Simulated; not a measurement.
# Ge2O4, a composed functional: a self-consistent calculation at fixed positions

Program: an electronic-structure code (development build), plane waves with its own PAW datasets. The cell is a known structure type with other elements put in, at an estimated volume. It was generated, and needn't be a real material.

## Input

Lengths are in Å, energies in eV and positions fractional. Keys for the starting density, mixing and convergence are left out.

```yaml
crystal:
  lattice:
    - [4.458794, 0.0, 0.0]
    - [0.0, 4.458794, 0.0]
    - [0.0, 0.0, 2.998722]
  atoms:
    - { symbol: Ge, position: [0.0, 0.0, 0.0] }
    - { symbol: Ge, position: [0.5, 0.5, 0.5] }
    - { symbol: O, position: [0.3071, 0.3071, 0.0] }
    - { symbol: O, position: [0.1929, 0.8071, 0.5] }
    - { symbol: O, position: [0.6929, 0.6929, 0.0] }
    - { symbol: O, position: [0.8071, 0.1929, 0.5] }
kpoints:
  mp_grid: { grid: [4, 4, 6], shift: [0.5, 0.5, 0.0] }
magnetization:
  spin_polarized: false
scf:
  occupations: { method: fermi_dirac, width: 0.109 }
  lower_state_search: "off"
hamiltonian:
  pseudopotentials: { kind: paw }
  xc: { exchange: b88, correlation: vwn5 }
basis:
  ecutwfc: 420
```

## Result

- Free energy: -10987.3810 eV per cell, -1831.2302 eV per atom (its zero depends on the PAW datasets)
- Energy extrapolated to zero smearing: -10987.3810 eV per cell
- Valence electrons: 52
- k-points at the start of the run: 12
- Spin: not polarised

Electrons near each atom are the smooth valence density's integral over a sphere (radii in Å: Ge 1.40, O 0.95). The spheres may overlap, only waves up to 11 Å⁻¹ are summed, and the values aren't ionic charges.

| Atom | Electrons |
|---|---|
| Ge 1 | 14.04 |
| Ge 2 | 14.04 |
| O 3 | 5.81 |
| O 4 | 5.81 |
| O 5 | 5.81 |
| O 6 | 5.81 |

Long-wave Fourier components of the smooth valence density, as its integral over the cell times exp(-iG·r), in electrons:

| h k l | d, Å | Re | Im |
|---|---|---|---|
| 1 1 0 | 3.153 | 21.6 | 0.00 |
| 1 -1 0 | 3.153 | 21.6 | 0.00 |
| 0 1 1 | 2.488 | 11.5 | 0.00 |
| 0 1 -1 | 2.488 | 11.5 | 0.00 |
| 1 0 1 | 2.488 | 11.5 | 0.00 |
| 1 0 -1 | 2.488 | 11.5 | 0.00 |
| 0 2 0 | 2.229 | 5.44 | 0.00 |
| 2 0 0 | 2.229 | 5.44 | 0.00 |
| 1 1 1 | 2.173 | -12.1 | 0.00 |
| 1 1 -1 | 2.173 | -12.1 | 0.00 |
| 1 -1 1 | 2.173 | 12.1 | 0.00 |
| 1 -1 -1 | 2.173 | 12.1 | 0.00 |
| 1 2 0 | 1.994 | 7.57 | 0.00 |
| 1 -2 0 | 1.994 | -7.57 | 0.00 |

This state isn't known to be the ground state.
